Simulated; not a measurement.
# Cu3Pt, PBE: a self-consistent calculation at fixed positions

Program: an electronic-structure code (development build), plane waves with its own PAW datasets. The cell is a known structure type with other elements put in, then strained and with its atoms displaced. It was generated, and needn't be a real material.

## Input

Lengths are in Å, energies in eV and positions fractional. Keys for the starting density, mixing and convergence are left out.

```yaml
crystal:
  lattice:
    - [3.654492, -0.058866, -0.036766]
    - [-0.058866, 3.670697, -0.020911]
    - [-0.036766, -0.020911, 3.546641]
  atoms:
    - { symbol: Cu, position: [0.999363, 0.512768, 0.462218] }
    - { symbol: Cu, position: [0.532255, 0.987263, 0.497556] }
    - { symbol: Cu, position: [0.525365, 0.462342, 0.995361] }
    - { symbol: Pt, position: [0.999628, 0.040046, 0.990713] }
kpoints:
  mp_grid: { grid: [5, 5, 5], shift: [0.5, 0.5, 0.5] }
magnetization:
  spin_polarized: false
scf:
  occupations: { method: fermi_dirac }
  lower_state_search: "off"
hamiltonian:
  pseudopotentials: { kind: paw }
  xc: pbe
basis:
  ecutwfc: 420
```

## Result

- Free energy: -32398.3368 eV per cell, -8099.5842 eV per atom (its zero depends on the PAW datasets)
- Energy extrapolated to zero smearing: -32398.3062 eV per cell
- Valence electrons: 75
- k-points at the start of the run: 63
- Spin: not polarised

Electrons near each atom are the smooth valence density's integral over a sphere (radii in Å: Cu 1.40, Pt 1.40). The spheres may overlap, only waves up to 11 Å⁻¹ are summed, and the values aren't ionic charges.

| Atom | Electrons |
|---|---|
| Cu 1 | 19.09 |
| Cu 2 | 19.06 |
| Cu 3 | 19.13 |
| Pt 4 | 17.38 |

Long-wave Fourier components of the smooth valence density, as its integral over the cell times exp(-iG·r), in electrons:

| h k l | d, Å | Re | Im |
|---|---|---|---|
| 0 1 0 | 3.669 | -2.99 | -4.35 |
| 1 0 0 | 3.652 | -2.52 | 5.77 |
| 0 0 1 | 3.546 | -2.73 | -2.73 |
| 1 -1 0 | 2.631 | -4.96 | -0.22 |
| 1 0 -1 | 2.571 | -3.99 | 2.22 |
| 0 1 -1 | 2.565 | -5.06 | -10.7 |
| 1 1 0 | 2.548 | -4.48 | 1.45 |
| 0 1 1 | 2.534 | -4.11 | -4.44 |
| 1 0 1 | 2.518 | -4.08 | -3.39 |
| 1 -1 -1 | 2.119 | 40.7 | -8.82 |
| 1 -1 1 | 2.107 | 40.2 | -1.49 |
| 1 1 -1 | 2.092 | 41.1 | -6.75 |
| 1 1 1 | 2.047 | 40.9 | 0.59 |
| 0 2 0 | 1.835 | 35.0 | 2.21 |

This state isn't known to be the ground state.
